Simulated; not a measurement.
# Si2Sn2Sm, r2SCAN +U: a self-consistent calculation at fixed positions

Program: an electronic-structure code (development build), plane waves with its own PAW datasets. The cell is a slab in vacuum. It was generated, and needn't be a real material.

## Input

Lengths are in Å, energies in eV and positions fractional. Keys for the starting density, mixing and convergence are left out.

```yaml
crystal:
  lattice:
    - [4.308286, 0.0, 0.0]
    - [2.024785, -5.898788, 0.0]
    - [0.0, 0.0, 12.414927]
  atoms:
    - { symbol: Si, position: [0.720027, 0.542068, 0.05592] }
    - { symbol: Si, position: [0.182034, 0.709393, 0.209637] }
    - { symbol: Sn, position: [0.346624, 0.345012, 0.068512] }
    - { symbol: Sn, position: [0.529737, 0.906454, 0.180344] }
    - { symbol: Sm, position: [0.898815, 0.265255, 0.291556] }
kpoints:
  mp_grid: { grid: [5, 3, 1], shift: [0.5, 0.0, 0.0] }
magnetization:
  spin_polarized: true
scf:
  occupations: { method: fermi_dirac, width: 0.039 }
hamiltonian:
  pseudopotentials: { kind: paw }
  xc: r2scan
  hubbard:
    projectors: all-electron-ortho-atomic
    sites: [{ species: Sm, l: f, u_eff: 3.49 }]
basis:
  ecutwfc: 500
```

## Result

- Free energy: -21610.4257 eV per cell, -4322.0851 eV per atom (its zero depends on the PAW datasets)
- Energy extrapolated to zero smearing: -21610.4246 eV per cell
- Valence electrons: 52
- k-points at the start of the run: 8
- Spin: collinear
- Total spin moment of the cell: about 6.0 μB

Electrons near each atom are the smooth valence density's integral over a sphere (radii in Å: Si 1.40, Sn 1.40, Sm 1.40). The spheres may overlap, only waves up to 11 Å⁻¹ are summed, and the values aren't ionic charges. The spin moments are the program's own, from other spheres that don't overlap.

| Atom | Electrons | Spin moment, μB |
|---|---|---|
| Si 1 | 3.36 | -0.02 |
| Si 2 | 3.40 | -0.02 |
| Sn 3 | 12.46 | -0.01 |
| Sn 4 | 12.55 | -0.01 |
| Sm 5 | 13.78 | 5.96 |

Eigenvalues of the Hubbard occupation matrices (spin up; spin down):

- Sm 5 4f: 0.00 0.99 0.99 0.99 0.99 0.99 1.00; 0.00 0.00 0.00 0.00 0.00 0.00 0.00

Long-wave Fourier components of the smooth valence density, as its integral over the cell times exp(-iG·r), in electrons:

| h k l | d, Å | Re | Im |
|---|---|---|---|
| 0 0 1 | 12.415 | 18.6 | -37.4 |
| 0 0 2 | 6.207 | -12.1 | -15.1 |
| 0 1 0 | 5.899 | -1.61 | -12.5 |
| 0 1 1 | 5.328 | -11.7 | -4.71 |
| 0 1 -1 | 5.328 | 3.45 | 1.73 |
| 0 1 2 | 4.276 | -4.76 | -1.85 |
| 0 1 -2 | 4.276 | -14.2 | 0.45 |
| 0 0 3 | 4.138 | 0.56 | 0.73 |
| 1 0 0 | 4.075 | -6.46 | 0.18 |
| 1 1 0 | 4.018 | -5.86 | -4.59 |
| 1 0 1 | 3.872 | -8.14 | -4.67 |
| 1 0 -1 | 3.872 | -14.9 | -9.02 |
| 1 1 1 | 3.823 | -16.1 | 10.5 |
| 1 1 -1 | 3.823 | -0.23 | 4.52 |

This state isn't known to be the ground state. An open f shell has many self-consistent states, and a run often ends in a higher one.
